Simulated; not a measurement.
# Tl3Sn4, PBE: a self-consistent calculation at fixed positions

Program: an electronic-structure code (development build), plane waves with its own PAW datasets. The cell is a crystal's, with a point defect. It was generated, and needn't be a real material.

## Input

Lengths are in Å, energies in eV and positions fractional. Keys for the starting density, mixing and convergence are left out.

```yaml
crystal:
  lattice:
    - [5.078401, 0.020808, 0.067238]
    - [0.078352, 5.06482, 4.300343]
    - [0.036736, -5.07768, 4.315369]
  atoms:
    - { symbol: Tl, position: [0.487834, 0.789587, 0.245488] }
    - { symbol: Sn, position: [0.003754, 0.516132, 0.045067] }
    - { symbol: Sn, position: [0.022565, 0.036931, 0.466724] }
    - { symbol: Sn, position: [0.482176, 0.257049, 0.246767] }
    - { symbol: Sn, position: [0.467437, 0.773874, 0.759058] }
    - { symbol: Tl, position: [0.015274, 0.030803, 0.046368] }
    - { symbol: Tl, position: [0.029375, 0.485239, 0.549521] }
kpoints:
  mp_grid: { grid: [4, 3, 3], shift: [0.5, 0.5, 0.5] }
magnetization:
  spin_polarized: false
scf:
  occupations: { method: fermi_dirac, width: 0.1321 }
  lower_state_search: "off"
hamiltonian:
  pseudopotentials: { kind: paw }
  xc: pbe
basis:
  ecutwfc: 420
```

## Result

- Free energy: -58427.4354 eV per cell, -8346.7765 eV per atom (its zero depends on the PAW datasets)
- Energy extrapolated to zero smearing: -58427.2971 eV per cell
- Valence electrons: 95
- k-points at the start of the run: 18
- Spin: not polarised

Electrons near each atom are the smooth valence density's integral over a sphere (radii in Å: Tl 1.40, Sn 1.40). The spheres may overlap, only waves up to 11 Å⁻¹ are summed, and the values aren't ionic charges.

| Atom | Electrons |
|---|---|
| Tl 1 | 11.30 |
| Sn 2 | 12.07 |
| Sn 3 | 12.18 |
| Sn 4 | 12.12 |
| Sn 5 | 12.04 |
| Tl 6 | 11.35 |
| Tl 7 | 11.27 |

Long-wave Fourier components of the smooth valence density, as its integral over the cell times exp(-iG·r), in electrons:

| h k l | d, Å | Re | Im |
|---|---|---|---|
| 0 0 1 | 6.575 | 1.09 | -16.9 |
| 0 1 0 | 6.555 | 3.62 | 5.92 |
| 1 0 0 | 5.077 | 10.2 | -8.99 |
| 0 1 -1 | 5.071 | 10.8 | 8.72 |
| 0 1 1 | 4.307 | -14.2 | -1.85 |
| 1 1 0 | 4.064 | -2.59 | -12.9 |
| 1 0 1 | 4.048 | -0.84 | 6.08 |
| 1 0 -1 | 3.990 | -1.08 | -2.56 |
| 1 -1 0 | 3.965 | -4.39 | 11.2 |
| 1 1 -1 | 3.603 | -11.3 | 2.35 |
| 1 -1 1 | 3.573 | -13.5 | -8.47 |
| 1 1 1 | 3.328 | 6.62 | -0.37 |
| 0 0 2 | 3.288 | 2.84 | -9.48 |
| 0 2 0 | 3.278 | 7.05 | -0.18 |

This state isn't known to be the ground state.
